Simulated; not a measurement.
# Si2Na2Lu2, PBE: a self-consistent calculation at fixed positions

Program: an electronic-structure code (development build), plane waves with its own PAW datasets. The cell is a known structure type with other elements put in, at an estimated volume. It was generated, and needn't be a real material.

## Input

Lengths are in Å, energies in eV and positions fractional. Keys for the starting density, mixing and convergence are left out.

```yaml
crystal:
  lattice:
    - [2.189321, 3.792011, 0.0]
    - [-2.189321, 3.792011, 0.0]
    - [0.0, 0.0, 7.463836]
  atoms:
    - { symbol: Si, position: [0.3333, 0.3334, 0.75] }
    - { symbol: Si, position: [0.6666, 0.6667, 0.25] }
    - { symbol: Na, position: [0.3333, 0.3334, 0.25] }
    - { symbol: Na, position: [0.6666, 0.6667, 0.75] }
    - { symbol: Lu, position: [0.0, 0.0, 0.0] }
    - { symbol: Lu, position: [0.0, 0.0, 0.5] }
kpoints:
  mp_grid: { grid: [5, 5, 3], shift: [0.0, 0.0, 0.0] }
magnetization:
  spin_polarized: false
scf:
  occupations: { method: fermi_dirac, width: 0.0639 }
  lower_state_search: "off"
hamiltonian:
  pseudopotentials: { kind: paw }
  xc: pbe
basis:
  ecutwfc: 420
```

## Result

- Free energy: -33709.0893 eV per cell, -5618.1815 eV per atom (its zero depends on the PAW datasets)
- Energy extrapolated to zero smearing: -33709.0792 eV per cell
- Valence electrons: 76
- k-points at the start of the run: 18
- Spin: not polarised

Electrons near each atom are the smooth valence density's integral over a sphere (radii in Å: Si 1.40, Na 1.40, Lu 1.40). The spheres may overlap, only waves up to 11 Å⁻¹ are summed, and the values aren't ionic charges.

| Atom | Electrons |
|---|---|
| Si 1 | 3.31 |
| Si 2 | 3.31 |
| Na 3 | 8.77 |
| Na 4 | 8.77 |
| Lu 5 | 22.75 |
| Lu 6 | 22.75 |

Long-wave Fourier components of the smooth valence density, as its integral over the cell times exp(-iG·r), in electrons:

| h k l | d, Å | Re | Im |
|---|---|---|---|
| 0 1 0 | 3.792 | 29.4 | 0.00 |
| 1 0 0 | 3.792 | 29.4 | 0.00 |
| 1 1 0 | 3.792 | 29.4 | 0.00 |
| 0 0 2 | 3.732 | 19.9 | 0.00 |
| 0 1 1 | 3.381 | -9.40 | 0.00 |
| 0 1 -1 | 3.381 | 9.40 | 0.00 |
| 1 0 1 | 3.381 | -9.40 | 0.00 |
| 1 0 -1 | 3.381 | 9.40 | 0.00 |
| 1 1 1 | 3.381 | 9.40 | 0.00 |
| 1 1 -1 | 3.381 | -9.40 | 0.00 |
| 0 1 2 | 2.660 | 38.7 | 0.00 |
| 0 1 -2 | 2.660 | 38.7 | 0.00 |
| 1 0 2 | 2.660 | 38.7 | 0.00 |
| 1 0 -2 | 2.660 | 38.7 | 0.00 |

This state isn't known to be the ground state.
